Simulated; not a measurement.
# Mn2Cl4, PBE: a self-consistent calculation at fixed positions

Program: an electronic-structure code (development build), plane waves with its own PAW datasets. The cell is a known structure type with other elements put in, at an estimated volume. It was generated, and needn't be a real material.

## Input

Lengths are in Å, energies in eV and positions fractional. Keys for the starting density, mixing and convergence are left out.

```yaml
crystal:
  lattice:
    - [5.949455, 0.0, 0.0]
    - [0.0, 5.949455, 0.0]
    - [0.0, 0.0, 3.91088422]
  atoms:
    - { symbol: Mn, position: [0.0, 0.0, 0.0], spin: 5.0 }
    - { symbol: Mn, position: [0.5, 0.5, 0.5], spin: -5.0 }
    - { symbol: Cl, position: [0.304, 0.304, 0.0] }
    - { symbol: Cl, position: [0.696, 0.696, 0.0] }
    - { symbol: Cl, position: [0.804, 0.196, 0.5] }
    - { symbol: Cl, position: [0.196, 0.804, 0.5] }
kpoints:
  mp_grid: { grid: [3, 3, 5], shift: [0.0, 0.0, 0.0] }
magnetization:
  spin_polarized: true
scf:
  occupations: { method: fermi_dirac }
hamiltonian:
  pseudopotentials: { kind: paw }
  xc: pbe
basis:
  ecutwfc: 420
```

## Result

- Free energy: -12122.0114 eV per cell, -2020.3352 eV per atom (its zero depends on the PAW datasets)
- Energy extrapolated to zero smearing: -12122.0113 eV per cell
- Valence electrons: 58
- k-points at the start of the run: 12
- Spin: collinear
- Total spin moment of the cell: about 0.0 μB

Electrons near each atom are the smooth valence density's integral over a sphere (radii in Å: Mn 1.40, Cl 1.28). The spheres may overlap, only waves up to 11 Å⁻¹ are summed, and the values aren't ionic charges. The spin moments are the program's own, from other spheres that don't overlap.

| Atom | Electrons | Spin moment, μB |
|---|---|---|
| Mn 1 | 13.82 | 4.35 |
| Mn 2 | 13.82 | -4.35 |
| Cl 3 | 6.25 | -0.03 |
| Cl 4 | 6.25 | -0.03 |
| Cl 5 | 6.25 | 0.03 |
| Cl 6 | 6.25 | 0.03 |

Long-wave Fourier components of the smooth valence density, as its integral over the cell times exp(-iG·r), in electrons:

| h k l | d, Å | Re | Im |
|---|---|---|---|
| 1 1 0 | 4.207 | 26.1 | 0.00 |
| 1 -1 0 | 4.207 | 26.1 | 0.00 |
| 0 1 1 | 3.268 | 16.3 | 0.00 |
| 0 1 -1 | 3.268 | 16.3 | 0.00 |
| 1 0 1 | 3.268 | 16.3 | 0.00 |
| 1 0 -1 | 3.268 | 16.3 | 0.00 |
| 0 2 0 | 2.975 | 9.78 | 0.00 |
| 2 0 0 | 2.975 | 9.78 | 0.00 |
| 1 1 1 | 2.864 | -11.7 | 0.00 |
| 1 1 -1 | 2.864 | -11.7 | 0.00 |
| 1 -1 1 | 2.864 | 11.7 | 0.00 |
| 1 -1 -1 | 2.864 | 11.7 | 0.00 |
| 1 2 0 | 2.661 | 6.87 | 0.00 |
| 1 -2 0 | 2.661 | -6.87 | 0.00 |

This state isn't known to be the ground state.
